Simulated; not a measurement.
# In8Ni2Ho2, PBE: a self-consistent calculation at fixed positions

Program: an electronic-structure code (development build), plane waves with its own PAW datasets. The cell is a known structure type with other elements put in, then strained and with its atoms displaced. It was generated, and needn't be a real material.

## Input

Lengths are in Å, energies in eV and positions fractional. Keys for the starting density, mixing and convergence are left out.

```yaml
crystal:
  lattice:
    - [4.267726, -0.010888, -0.030258]
    - [2.154385, -8.024915, -0.070391]
    - [0.048749, -0.047238, -6.810573]
  atoms:
    - { symbol: In, position: [0.497477, 0.976295, 0.004309] }
    - { symbol: In, position: [0.509583, 0.999643, 0.521869] }
    - { symbol: Ni, position: [0.764404, 0.468322, 0.758132] }
    - { symbol: Ni, position: [0.254201, 0.515332, 0.270977] }
    - { symbol: In, position: [0.329099, 0.370833, 0.934472] }
    - { symbol: In, position: [0.687745, 0.646833, 0.467221] }
    - { symbol: In, position: [0.665811, 0.636632, 0.040311] }
    - { symbol: In, position: [0.322201, 0.380227, 0.544216] }
    - { symbol: Ho, position: [0.13294, 0.746263, 0.748026] }
    - { symbol: Ho, position: [0.879034, 0.231184, 0.237464] }
    - { symbol: In, position: [0.973683, 0.149009, 0.736123] }
    - { symbol: In, position: [0.077532, 0.852077, 0.246724] }
kpoints:
  mp_grid: { grid: [5, 3, 3], shift: [0.5, 0.5, 0.0] }
magnetization:
  spin_polarized: false
scf:
  occupations: { method: fermi_dirac }
  lower_state_search: "off"
hamiltonian:
  pseudopotentials: { kind: paw }
  xc: pbe
basis:
  ecutwfc: 420
```

## Result

- Free energy: -79097.2309 eV per cell, -6591.4359 eV per atom (its zero depends on the PAW datasets)
- Energy extrapolated to zero smearing: -79096.5320 eV per cell
- Valence electrons: 182
- k-points at the start of the run: 23
- Spin: not polarised

Electrons near each atom are the smooth valence density's integral over a sphere (radii in Å: In 1.40, Ni 1.38, Ho 1.40). The spheres may overlap, only waves up to 11 Å⁻¹ are summed, and the values aren't ionic charges.

| Atom | Electrons |
|---|---|
| In 1 | 11.62 |
| In 2 | 11.61 |
| Ni 3 | 18.06 |
| Ni 4 | 18.00 |
| In 5 | 11.79 |
| In 6 | 11.77 |
| In 7 | 11.78 |
| In 8 | 11.98 |
| Ho 9 | 19.09 |
| Ho 10 | 18.99 |
| In 11 | 11.66 |
| In 12 | 11.63 |

Long-wave Fourier components of the smooth valence density, as the integral over the cell of the density times exp(-iG·r), in electrons:

| h k l | d, Å | Re | Im |
|---|---|---|---|
| 0 1 0 | 8.019 | -26.3 | 1.85 |
| 0 0 1 | 6.810 | -1.41 | 3.93 |
| 0 1 1 | 5.226 | -3.37 | -3.41 |
| 0 1 -1 | 5.156 | 6.11 | 3.16 |
| 1 1 0 | 4.129 | 10.7 | -1.82 |
| 1 0 0 | 4.119 | 5.25 | -3.28 |
| 0 2 0 | 4.009 | 6.71 | 1.73 |
| 1 1 1 | 3.558 | 11.5 | -9.50 |
| 1 0 1 | 3.540 | -5.57 | 2.63 |
| 1 0 -1 | 3.509 | 3.70 | 2.76 |
| 1 1 -1 | 3.504 | -7.83 | -2.34 |
| 0 2 1 | 3.476 | -6.50 | 3.58 |
| 0 2 -1 | 3.434 | 2.16 | 2.82 |
| 0 0 2 | 3.405 | -30.0 | -0.93 |

This state isn't known to be the ground state. Spin polarisation was switched off, and a magnetic state may lie much lower.
